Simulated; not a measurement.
# Tb2Ag2In2, a composed functional: a self-consistent calculation at fixed positions

Program: an electronic-structure code (development build), plane waves with its own PAW datasets. The cell is a known structure type with other elements put in, at an estimated volume. It was generated, and needn't be a real material.

## Input

Lengths are in Å, energies in eV and positions fractional. Keys for the starting density, mixing and convergence are left out.

```yaml
crystal:
  lattice:
    - [2.344237, 4.060338, 0.0]
    - [-2.344237, 4.060338, 0.0]
    - [0.0, 0.0, 7.342802]
  atoms:
    - { symbol: Tb, position: [0.0, 0.0, 0.0] }
    - { symbol: Tb, position: [0.0, 0.0, 0.5] }
    - { symbol: Ag, position: [0.3333, 0.3334, 0.6907] }
    - { symbol: Ag, position: [0.6666, 0.6667, 0.1907] }
    - { symbol: In, position: [0.3333, 0.3334, 0.2802] }
    - { symbol: In, position: [0.6666, 0.6667, 0.7802] }
kpoints:
  mp_grid: { grid: [5, 5, 3], shift: [0.0, 0.0, 0.5] }
magnetization:
  spin_polarized: false
scf:
  occupations: { method: fermi_dirac, width: 0.0108 }
  lower_state_search: "off"
hamiltonian:
  pseudopotentials: { kind: paw }
  xc:
    exchange: { pbe: { weight: 1.0, kappa: 0.917, mu: 0.1006 } }
    correlation: lyp
basis:
  ecutwfc: 420
```

## Result

- Free energy: -45533.7763 eV per cell, -7588.9627 eV per atom (its zero depends on the PAW datasets)
- Energy extrapolated to zero smearing: -45533.7427 eV per cell
- Valence electrons: 102
- k-points at the start of the run: 24
- Spin: not polarised

Electrons near each atom are the smooth valence density's integral over a sphere (radii in Å: Tb 1.40, Ag 1.40, In 1.40). The spheres may overlap, only waves up to 11 Å⁻¹ are summed, and the values aren't ionic charges.

| Atom | Electrons |
|---|---|
| Tb 1 | 16.89 |
| Tb 2 | 16.89 |
| Ag 3 | 18.20 |
| Ag 4 | 18.20 |
| In 5 | 11.64 |
| In 6 | 11.64 |

Long-wave Fourier components of the smooth valence density, as its integral over the cell times exp(-iG·r), in electrons:

| h k l | d, Å | Re | Im |
|---|---|---|---|
| 1 1 0 | 4.060 | 3.67 | 0.00 |
| 0 1 0 | 4.060 | 3.66 | 0.01 |
| 1 0 0 | 4.060 | 3.66 | -0.01 |
| 0 0 2 | 3.671 | -10.8 | -12.9 |
| 1 1 1 | 3.553 | -7.97 | -11.7 |
| 1 1 -1 | 3.553 | 7.97 | -11.7 |
| 0 1 1 | 3.553 | 7.97 | 11.7 |
| 0 1 -1 | 3.553 | -7.96 | 11.7 |
| 1 0 1 | 3.553 | 7.96 | 11.7 |
| 1 0 -1 | 3.553 | -7.97 | 11.7 |
| 1 1 2 | 2.723 | 36.5 | 5.34 |
| 1 1 -2 | 2.723 | 36.5 | -5.34 |
| 0 1 2 | 2.723 | 36.5 | 5.34 |
| 0 1 -2 | 2.723 | 36.5 | -5.35 |

This state isn't known to be the ground state.
